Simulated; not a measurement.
# Ba2WO6Zn, r2SCAN: a self-consistent calculation at fixed positions

Program: an electronic-structure code (development build), plane waves with its own PAW datasets. The cell is a known structure type with other elements put in, then strained and with its atoms displaced. It was generated, and needn't be a real material.

## Input

Lengths are in Å, energies in eV and positions fractional. Keys for the starting density, mixing and convergence are left out.

```yaml
crystal:
  lattice:
    - [0.03576, 4.136998, 4.109955]
    - [4.167224, 0.028111, 4.117604]
    - [4.191439, 4.168861, 0.003897]
  atoms:
    - { symbol: Ba, position: [0.242191, 0.266909, 0.249601] }
    - { symbol: Ba, position: [0.743006, 0.772799, 0.724293] }
    - { symbol: W, position: [0.991036, 0.987359, 0.017879] }
    - { symbol: O, position: [0.749207, 0.235809, 0.251355] }
    - { symbol: O, position: [0.250895, 0.764916, 0.239999] }
    - { symbol: O, position: [0.235582, 0.770858, 0.74639] }
    - { symbol: O, position: [0.745765, 0.22977, 0.771744] }
    - { symbol: O, position: [0.230575, 0.224712, 0.766] }
    - { symbol: O, position: [0.76728, 0.753922, 0.241471] }
    - { symbol: Zn, position: [0.490677, 0.491327, 0.500561] }
kpoints:
  mp_grid: { grid: [4, 4, 4], shift: [0.5, 0.0, 0.5] }
magnetization:
  spin_polarized: false
scf:
  occupations: { method: gaussian, width: 0.0164 }
  lower_state_search: "off"
hamiltonian:
  pseudopotentials: { kind: paw }
  xc: r2scan
basis:
  ecutwfc: 500
```

## Result

- Free energy: -29074.1216 eV per cell, -2907.4122 eV per atom (its zero depends on the PAW datasets)
- Energy extrapolated to zero smearing: -29074.1216 eV per cell
- Valence electrons: 82
- k-points at the start of the run: 32
- Spin: not polarised

Electrons near each atom are the smooth valence density's integral over a sphere (radii in Å: Ba 1.40, W 1.40, O 0.95, Zn 1.40). The spheres may overlap, only waves up to 11 Å⁻¹ are summed, and the values aren't ionic charges.

| Atom | Electrons |
|---|---|
| Ba 1 | 7.36 |
| Ba 2 | 7.36 |
| W 3 | 12.96 |
| O 4 | 5.72 |
| O 5 | 5.72 |
| O 6 | 5.69 |
| O 7 | 5.69 |
| O 8 | 5.72 |
| O 9 | 5.76 |
| Zn 10 | 11.29 |

Long-wave Fourier components of the smooth valence density, as its integral over the cell times exp(-iG·r), in electrons:

| h k l | d, Å | Re | Im |
|---|---|---|---|
| 1 1 1 | 4.803 | 2.64 | -0.76 |
| 0 0 1 | 4.797 | 0.87 | -1.15 |
| 0 1 0 | 4.760 | 3.76 | 0.25 |
| 1 0 0 | 4.748 | 1.71 | -0.02 |
| 0 1 1 | 4.161 | 18.7 | 1.04 |
| 1 0 1 | 4.138 | 18.7 | -0.70 |
| 1 1 0 | 4.112 | 18.7 | 3.00 |
| 1 1 2 | 2.956 | 12.8 | 1.12 |
| 1 2 1 | 2.929 | 12.9 | 0.20 |
| 1 0 -1 | 2.921 | 12.7 | 1.24 |
| 0 1 -1 | 2.918 | 12.7 | -1.05 |
| 2 1 1 | 2.916 | 12.8 | 2.49 |
| 1 -1 0 | 2.913 | 12.7 | -0.11 |
| 1 2 2 | 2.517 | -2.69 | -1.17 |

This state isn't known to be the ground state.
